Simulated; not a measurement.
# F8Ag2Au2, a composed functional: a self-consistent calculation at fixed positions

Program: an electronic-structure code (development build), plane waves with its own PAW datasets. The cell is a known structure type with other elements put in, at an estimated volume. It was generated, and needn't be a real material.

## Input

Lengths are in Å, energies in eV and positions fractional. Keys for the starting density, mixing and convergence are left out.

```yaml
crystal:
  lattice:
    - [0.0, 5.61693, 0.0]
    - [5.81493, -2.808465, 0.0]
    - [2.444876, 0.0, -5.080071]
  atoms:
    - { symbol: F, position: [0.193, 0.216, 0.826] }
    - { symbol: F, position: [0.977, 0.784, 0.674] }
    - { symbol: F, position: [0.807, 0.784, 0.174] }
    - { symbol: F, position: [0.023, 0.216, 0.326] }
    - { symbol: Ag, position: [0.0, 0.0, 0.75] }
    - { symbol: Ag, position: [0.0, 0.0, 0.25] }
    - { symbol: F, position: [0.448, 0.784, 0.542] }
    - { symbol: F, position: [0.664, 0.216, 0.958] }
    - { symbol: F, position: [0.552, 0.216, 0.458] }
    - { symbol: F, position: [0.336, 0.784, 0.042] }
    - { symbol: Au, position: [0.5, 0.5, 0.5] }
    - { symbol: Au, position: [0.0, 0.5, 0.0] }
kpoints:
  mp_grid: { grid: [4, 4, 4], shift: [0.0, 0.0, 0.0] }
magnetization:
  spin_polarized: false
scf:
  occupations: { method: gaussian, width: 0.0246 }
  lower_state_search: "off"
hamiltonian:
  pseudopotentials: { kind: paw }
  xc: { exchange: r2scan, correlation: pbe }
basis:
  ecutwfc: 500
```

## Result

- Free energy: -47979.7581 eV per cell, -3998.3132 eV per atom (its zero depends on the PAW datasets)
- Energy extrapolated to zero smearing: -47979.7573 eV per cell
- Valence electrons: 132
- k-points at the start of the run: 24
- Spin: not polarised

Electrons near each atom are the smooth valence density's integral over a sphere (radii in Å: F 0.96, Ag 1.40, Au 1.40). The spheres may overlap, only waves up to 11 Å⁻¹ are summed, and the values aren't ionic charges.

| Atom | Electrons |
|---|---|
| F 1 | 7.19 |
| F 2 | 7.19 |
| F 3 | 7.19 |
| F 4 | 7.19 |
| Ag 5 | 20.94 |
| Ag 6 | 20.94 |
| F 7 | 6.66 |
| F 8 | 6.66 |
| F 9 | 6.66 |
| F 10 | 6.66 |
| Au 11 | 17.77 |
| Au 12 | 17.77 |

Long-wave Fourier components of the smooth valence density, as the integral over the cell of the density times exp(-iG·r), in electrons:

| h k l | d, Å | Re | Im |
|---|---|---|---|
| 0 1 0 | 5.240 | 11.9 | 0.00 |
| 1 0 0 | 4.951 | 29.8 | 0.00 |
| 1 -1 0 | 4.951 | 29.8 | 0.00 |
| 1 0 1 | 3.976 | 36.4 | 0.00 |
| 1 -1 -1 | 3.976 | -36.4 | 0.00 |
| 1 0 -1 | 3.230 | 19.9 | 0.00 |
| 1 -1 1 | 3.230 | -19.9 | 0.00 |
| 1 1 1 | 3.108 | -25.5 | 0.00 |
| 1 -2 -1 | 3.108 | 25.5 | 0.00 |
| 1 1 0 | 2.966 | 25.8 | 0.00 |
| 1 -2 0 | 2.966 | 25.8 | 0.00 |
| 0 1 2 | 2.814 | -17.5 | 0.00 |
| 2 -1 0 | 2.808 | 28.3 | 0.00 |
| 0 2 0 | 2.620 | 6.61 | 0.00 |

This state isn't known to be the ground state.
